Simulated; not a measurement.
# Zr2Rh6, a composed functional: a self-consistent calculation at fixed positions

Program: an electronic-structure code (development build), plane waves with its own PAW datasets. The cell is strained, with displaced atoms. It was generated, and needn't be a real material.

## Input

Lengths are in Å, energies in eV and positions fractional. Keys for the starting density, mixing and convergence are left out.

```yaml
crystal:
  lattice:
    - [3.710957, 0.005513, -3.598287]
    - [-0.005886, 3.871914, -0.011399]
    - [3.903662, -0.017286, 3.790993]
  atoms:
    - { symbol: Zr, position: [0.985743, 0.021978, 0.000991] }
    - { symbol: Zr, position: [0.506203, 0.002035, 0.498715] }
    - { symbol: Rh, position: [0.25971, 0.486682, 0.736515] }
    - { symbol: Rh, position: [0.747461, 0.496301, 0.271751] }
    - { symbol: Rh, position: [0.985305, 0.007054, 0.490854] }
    - { symbol: Rh, position: [0.505558, 0.992761, 0.012739] }
    - { symbol: Rh, position: [0.246805, 0.490103, 0.252264] }
    - { symbol: Rh, position: [0.745061, 0.496366, 0.739817] }
kpoints:
  mp_grid: { grid: [4, 5, 4], shift: [0.5, 0.5, 0.0] }
magnetization:
  spin_polarized: false
scf:
  occupations: { method: fermi_dirac }
  lower_state_search: "off"
hamiltonian:
  pseudopotentials: { kind: paw }
  xc: { exchange: rpw86, correlation: none }
basis:
  ecutwfc: 420
```

## Result

- Free energy: -46621.1388 eV per cell, -5827.6424 eV per atom (its zero depends on the PAW datasets)
- Energy extrapolated to zero smearing: -46621.0517 eV per cell
- Valence electrons: 126
- k-points at the start of the run: 40
- Spin: not polarised

Electrons near each atom are the smooth valence density's integral over a sphere (radii in Å: Zr 1.40, Rh 1.40). The spheres may overlap, only waves up to 11 Å⁻¹ are summed, and the values aren't ionic charges.

| Atom | Electrons |
|---|---|
| Zr 1 | 10.57 |
| Zr 2 | 10.75 |
| Rh 3 | 16.70 |
| Rh 4 | 16.86 |
| Rh 5 | 16.83 |
| Rh 6 | 16.73 |
| Rh 7 | 16.73 |
| Rh 8 | 16.80 |

Long-wave Fourier components of the smooth valence density, as its integral over the cell times exp(-iG·r), in electrons:

| h k l | d, Å | Re | Im |
|---|---|---|---|
| 0 0 1 | 5.439 | -4.40 | -2.09 |
| 1 0 0 | 5.167 | -1.37 | 3.03 |
| 0 1 0 | 3.872 | -10.2 | -3.61 |
| 1 0 1 | 3.804 | -10.0 | -2.53 |
| 1 0 -1 | 3.691 | -9.88 | -0.70 |
| 0 1 -1 | 3.164 | 3.00 | 2.02 |
| 0 1 1 | 3.145 | 3.47 | -1.31 |
| 1 1 0 | 3.102 | -0.17 | 0.46 |
| 1 -1 0 | 3.095 | 1.82 | 3.85 |
| 0 0 2 | 2.720 | -8.73 | -0.41 |
| 1 -1 1 | 2.717 | -8.85 | 2.90 |
| 1 1 1 | 2.709 | -9.03 | 0.83 |
| 1 1 -1 | 2.679 | -9.14 | -1.07 |
| 1 -1 -1 | 2.664 | -9.45 | 0.12 |

This state isn't known to be the ground state.
